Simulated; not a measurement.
# Hg2Ir2, PBE: a self-consistent calculation at fixed positions

Program: an electronic-structure code (development build), plane waves with its own PAW datasets. The cell is a known structure type with other elements put in, then strained and with its atoms displaced. It was generated, and needn't be a real material.

## Input

Lengths are in Å, energies in eV and positions fractional. Keys for the starting density, mixing and convergence are left out.

```yaml
crystal:
  lattice:
    - [3.869546, -0.005102, 0.000192]
    - [-1.939191, 3.349135, 0.000766]
    - [0.000267, 0.001388, 5.38853]
  atoms:
    - { symbol: Hg, position: [0.349784, 0.674768, 0.266503] }
    - { symbol: Hg, position: [0.650218, 0.349224, 0.754164] }
    - { symbol: Ir, position: [0.995414, 0.017725, 0.008529] }
    - { symbol: Ir, position: [0.95881, 0.962619, 0.485535] }
kpoints:
  mp_grid: { grid: [5, 5, 4], shift: [0.0, 0.0, 0.0] }
magnetization:
  spin_polarized: false
scf:
  occupations: { method: gaussian, width: 0.0595 }
  lower_state_search: "off"
hamiltonian:
  pseudopotentials: { kind: paw }
  xc: pbe
basis:
  ecutwfc: 420
```

## Result

- Free energy: -51492.2835 eV per cell, -12873.0709 eV per atom (its zero depends on the PAW datasets)
- Energy extrapolated to zero smearing: -51492.2784 eV per cell
- Valence electrons: 74
- k-points at the start of the run: 51
- Spin: not polarised

Electrons near each atom are the smooth valence density's integral over a sphere (radii in Å: Hg 1.40, Ir 1.40). The spheres may overlap, only waves up to 11 Å⁻¹ are summed, and the values aren't ionic charges.

| Atom | Electrons |
|---|---|
| Hg 1 | 19.15 |
| Hg 2 | 18.98 |
| Ir 3 | 16.19 |
| Ir 4 | 16.34 |

Long-wave Fourier components of the smooth valence density, as its integral over the cell times exp(-iG·r), in electrons:

| h k l | d, Å | Re | Im |
|---|---|---|---|
| 0 0 1 | 5.388 | -1.27 | -1.96 |
| 1 -1 0 | 3.354 | 11.4 | 1.01 |
| 0 1 0 | 3.347 | 7.49 | 2.42 |
| 1 0 0 | 3.346 | 5.68 | 3.15 |
| 1 -1 -1 | 2.848 | -21.5 | -0.55 |
| 1 -1 1 | 2.847 | 22.3 | -0.06 |
| 0 1 1 | 2.844 | 20.9 | -7.49 |
| 1 0 1 | 2.843 | -18.0 | -2.27 |
| 0 1 -1 | 2.842 | -19.7 | -1.67 |
| 1 0 -1 | 2.842 | 19.8 | 0.49 |
| 0 0 2 | 2.694 | -4.76 | 3.59 |
| 1 -1 -2 | 2.101 | 19.6 | 2.11 |
| 1 -1 2 | 2.100 | 17.5 | 1.20 |
| 0 1 2 | 2.099 | 19.1 | -0.33 |

This state isn't known to be the ground state.
